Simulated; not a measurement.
# In2Br2O2, PBE: a self-consistent calculation at fixed positions

Program: an electronic-structure code (development build), plane waves with its own PAW datasets. The cell is a known structure type with other elements put in, then strained and with its atoms displaced. It was generated, and needn't be a real material.

## Input

Lengths are in Å, energies in eV and positions fractional. Keys for the starting density, mixing and convergence are left out.

```yaml
crystal:
  lattice:
    - [3.815526, -0.056863, 0.009056]
    - [-0.056863, 3.773777, -0.034216]
    - [0.017127, -0.064715, 6.990631]
  atoms:
    - { symbol: In, position: [0.219563, 0.256168, 0.338817] }
    - { symbol: In, position: [0.71596, 0.756633, 0.664233] }
    - { symbol: Br, position: [0.733757, 0.724982, 0.144017] }
    - { symbol: Br, position: [0.205063, 0.237381, 0.839503] }
    - { symbol: O, position: [0.753814, 0.222464, 0.506498] }
    - { symbol: O, position: [0.232994, 0.722708, 0.512631] }
kpoints:
  mp_grid: { grid: [5, 5, 3], shift: [0.0, 0.0, 0.5] }
magnetization:
  spin_polarized: false
scf:
  occupations: { method: cold, width: 0.0808 }
  lower_state_search: "off"
hamiltonian:
  pseudopotentials: { kind: paw }
  xc: pbe
basis:
  ecutwfc: 420
```

## Result

- Free energy: -17896.8443 eV per cell, -2982.8074 eV per atom (its zero depends on the PAW datasets)
- Energy extrapolated to zero smearing: -17896.8443 eV per cell
- Valence electrons: 52
- k-points at the start of the run: 38
- Spin: not polarised

Electrons near each atom are the smooth valence density's integral over a sphere (radii in Å: In 1.40, Br 1.40, O 0.95). The spheres may overlap, only waves up to 11 Å⁻¹ are summed, and the values aren't ionic charges.

| Atom | Electrons |
|---|---|
| In 1 | 11.38 |
| In 2 | 11.47 |
| Br 3 | 6.09 |
| Br 4 | 6.13 |
| O 5 | 5.70 |
| O 6 | 5.69 |

Long-wave Fourier components of the smooth valence density, as the integral over the cell of the density times exp(-iG·r), in electrons:

| h k l | d, Å | Re | Im |
|---|---|---|---|
| 0 0 1 | 6.990 | -16.6 | 1.17 |
| 1 0 0 | 3.814 | 1.18 | 0.11 |
| 0 1 0 | 3.772 | -0.27 | -0.05 |
| 0 0 2 | 3.495 | -0.29 | -1.27 |
| 1 0 1 | 3.354 | -8.18 | -1.20 |
| 0 1 -1 | 3.345 | 8.29 | -0.79 |
| 1 0 -1 | 3.342 | 7.68 | 2.10 |
| 0 1 1 | 3.295 | -8.66 | 1.56 |
| 1 -1 0 | 2.723 | 9.57 | 4.75 |
| 1 1 0 | 2.643 | -9.25 | -1.73 |
| 0 1 -2 | 2.587 | -15.8 | 0.05 |
| 1 0 2 | 2.582 | 15.3 | 3.18 |
| 1 0 -2 | 2.571 | -14.4 | -2.76 |
| 1 -1 1 | 2.551 | 3.02 | -2.87 |

This state isn't known to be the ground state.
